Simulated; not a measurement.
# Cr4Si4, LDA +U with spin-orbit coupling: a self-consistent calculation at fixed positions

Program: an electronic-structure code (development build), plane waves with its own PAW datasets. The cell matches entry 1010034 of the Crystallography Open Database, at 0.977 times its volume per atom.

## Input

Lengths are in Å, energies in eV and positions fractional. Keys for the starting density, mixing and convergence are left out.

```yaml
crystal:
  lattice:
    - [4.584773, 0.0, 0.0]
    - [0.0, 4.584773, 0.0]
    - [0.0, 0.0, 4.584773]
  atoms:
    - { symbol: Cr, position: [0.136, 0.136, 0.136], spin: 3, spin_axis: [0.0, 0.0, 1.0] }
    - { symbol: Cr, position: [0.364, 0.864, 0.636], spin: -3, spin_axis: [0.0, 0.0, 1.0] }
    - { symbol: Cr, position: [0.636, 0.364, 0.864], spin: 3, spin_axis: [0.0, 0.0, 1.0] }
    - { symbol: Cr, position: [0.864, 0.636, 0.364], spin: -3, spin_axis: [0.0, 0.0, 1.0] }
    - { symbol: Si, position: [0.846, 0.846, 0.846] }
    - { symbol: Si, position: [0.654, 0.154, 0.346] }
    - { symbol: Si, position: [0.346, 0.654, 0.154] }
    - { symbol: Si, position: [0.154, 0.346, 0.654] }
kpoints:
  mp_grid: { grid: [4, 4, 4], shift: [0.0, 0.0, 0.0] }
magnetization:
  noncollinear: true
  spin_orbit: true
scf:
  occupations: { method: fermi_dirac }
hamiltonian:
  pseudopotentials: { kind: paw_fr }
  xc: lda
  hubbard:
    projectors: all-electron-ortho-atomic
    sites: [{ species: Cr, l: d, u: 3.51, j: 0.69 }]
basis:
  ecutwfc: 420
```

## Result

- Free energy: -15717.7345 eV per cell, -1964.7168 eV per atom (its zero depends on the PAW datasets)
- Energy extrapolated to zero smearing: -15717.6751 eV per cell
- Valence electrons: 72
- k-points at the start of the run: 36
- Spin: spinor wavefunctions
- Total spin moment of the cell: about (0.0, -2.8, 0.0) μB

Electrons near each atom are the smooth valence density's integral over a sphere (radii in Å: Cr 1.40, Si 1.40). The spheres may overlap, only waves up to 11 Å⁻¹ are summed, and the values aren't ionic charges. The spin moments are the program's own, under a smooth weight round each atom that overlaps its neighbours', so an atom can show some of a neighbour's spin and they needn't add up to the total.

| Atom | Electrons | Spin moment (x, y, z), μB |
|---|---|---|
| Cr 1 | 14.00 | 1.35, -0.67, 1.25 |
| Cr 2 | 14.00 | 1.35, -0.67, -1.25 |
| Cr 3 | 14.00 | -1.35, -0.67, 1.25 |
| Cr 4 | 14.00 | -1.35, -0.67, -1.25 |
| Si 5 | 3.92 | -0.01, 0.00, -0.01 |
| Si 6 | 3.92 | -0.01, 0.00, 0.01 |
| Si 7 | 3.92 | 0.01, 0.00, -0.01 |
| Si 8 | 3.92 | 0.01, 0.00, 0.01 |

Eigenvalues of the Hubbard occupation matrices (spin and orbital together):

- Cr 1 3d: 0.20 0.23 0.30 0.34 0.34 0.72 0.76 0.81 0.83 0.84
- Cr 2 3d: 0.20 0.23 0.30 0.34 0.34 0.72 0.76 0.81 0.83 0.84
- Cr 3 3d: 0.20 0.23 0.30 0.34 0.34 0.72 0.76 0.81 0.83 0.84
- Cr 4 3d: 0.20 0.23 0.30 0.34 0.34 0.72 0.76 0.81 0.83 0.84

Long-wave Fourier components of the smooth valence density, as its integral over the cell times exp(-iG·r), in electrons:

| h k l | d, Å | Re | Im |
|---|---|---|---|
| 0 1 1 | 3.242 | 0.00 | -17.2 |
| 0 1 -1 | 3.242 | 0.00 | -17.2 |
| 1 0 1 | 3.242 | 0.00 | -17.2 |
| 1 0 -1 | 3.242 | 0.00 | 17.2 |
| 1 1 0 | 3.242 | 0.00 | -17.2 |
| 1 -1 0 | 3.242 | 0.00 | -17.2 |
| 1 1 1 | 2.647 | 10.4 | 13.1 |
| 1 1 -1 | 2.647 | 10.4 | -13.1 |
| 1 -1 1 | 2.647 | 10.4 | -13.1 |
| 1 -1 -1 | 2.647 | 10.4 | 13.1 |
| 0 0 2 | 2.292 | -4.59 | 0.00 |
| 0 2 0 | 2.292 | -4.60 | 0.00 |
| 2 0 0 | 2.292 | -4.59 | 0.00 |
| 0 1 2 | 2.050 | 0.00 | -17.4 |

This state isn't known to be the ground state.
